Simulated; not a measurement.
# Ga2ScRu, a composed functional: a self-consistent calculation at fixed positions

Program: an electronic-structure code (development build), plane waves with its own PAW datasets. The cell is a known structure type with other elements put in, then strained and with its atoms displaced. It was generated, and needn't be a real material.

## Input

Lengths are in Å, energies in eV and positions fractional. Keys for the starting density, mixing and convergence are left out.

```yaml
crystal:
  lattice:
    - [0.008841, 3.096127, 3.101784]
    - [3.119465, -0.00318, 3.113805]
    - [3.10225, 3.090932, 0.014036]
  atoms:
    - { symbol: Ga, position: [0.271321, 0.211614, 0.227517] }
    - { symbol: Ga, position: [0.71776, 0.829595, 0.662047] }
    - { symbol: Sc, position: [0.490887, 0.504047, 0.480646] }
    - { symbol: Ru, position: [0.050819, 0.027494, 0.966101] }
kpoints:
  mp_grid: { grid: [5, 5, 5], shift: [0.5, 0.5, 0.0] }
magnetization:
  spin_polarized: false
scf:
  occupations: { method: fermi_dirac }
  lower_state_search: "off"
hamiltonian:
  pseudopotentials: { kind: paw }
  xc:
    exchange: { pbe: { weight: 1.0, kappa: 1.193, mu: 0.2642 } }
    correlation: pbe
basis:
  ecutwfc: 420
```

## Result

- Free energy: -15684.9072 eV per cell, -3921.2268 eV per atom (its zero depends on the PAW datasets)
- Energy extrapolated to zero smearing: -15684.8772 eV per cell
- Valence electrons: 53
- k-points at the start of the run: 63
- Spin: not polarised

Electrons near each atom are the smooth valence density's integral over a sphere (radii in Å: Ga 1.40, Sc 1.40, Ru 1.40). The spheres may overlap, only waves up to 11 Å⁻¹ are summed, and the values aren't ionic charges.

| Atom | Electrons |
|---|---|
| Ga 1 | 12.48 |
| Ga 2 | 12.52 |
| Sc 3 | 9.89 |
| Ru 4 | 15.37 |

Long-wave Fourier components of the smooth valence density, as its integral over the cell times exp(-iG·r), in electrons:

| h k l | d, Å | Re | Im |
|---|---|---|---|
| 0 1 0 | 3.593 | 10.9 | -2.70 |
| 1 1 1 | 3.588 | 3.62 | -4.26 |
| 1 0 0 | 3.574 | 0.01 | -4.11 |
| 0 0 1 | 3.566 | -0.10 | 0.11 |
| 0 1 1 | 3.106 | -1.31 | -2.93 |
| 1 1 0 | 3.101 | -2.72 | -2.80 |
| 1 0 1 | 3.095 | 0.37 | -6.35 |
| 1 2 1 | 2.204 | 24.4 | -0.65 |
| 1 -1 0 | 2.196 | 23.7 | 1.47 |
| 2 1 1 | 2.191 | 23.9 | 1.36 |
| 0 1 -1 | 2.190 | 21.7 | -8.85 |
| 1 1 2 | 2.190 | 23.0 | 8.98 |
| 1 0 -1 | 2.185 | 24.3 | -8.18 |
| 0 2 1 | 1.878 | -5.33 | -1.53 |

This state isn't known to be the ground state.
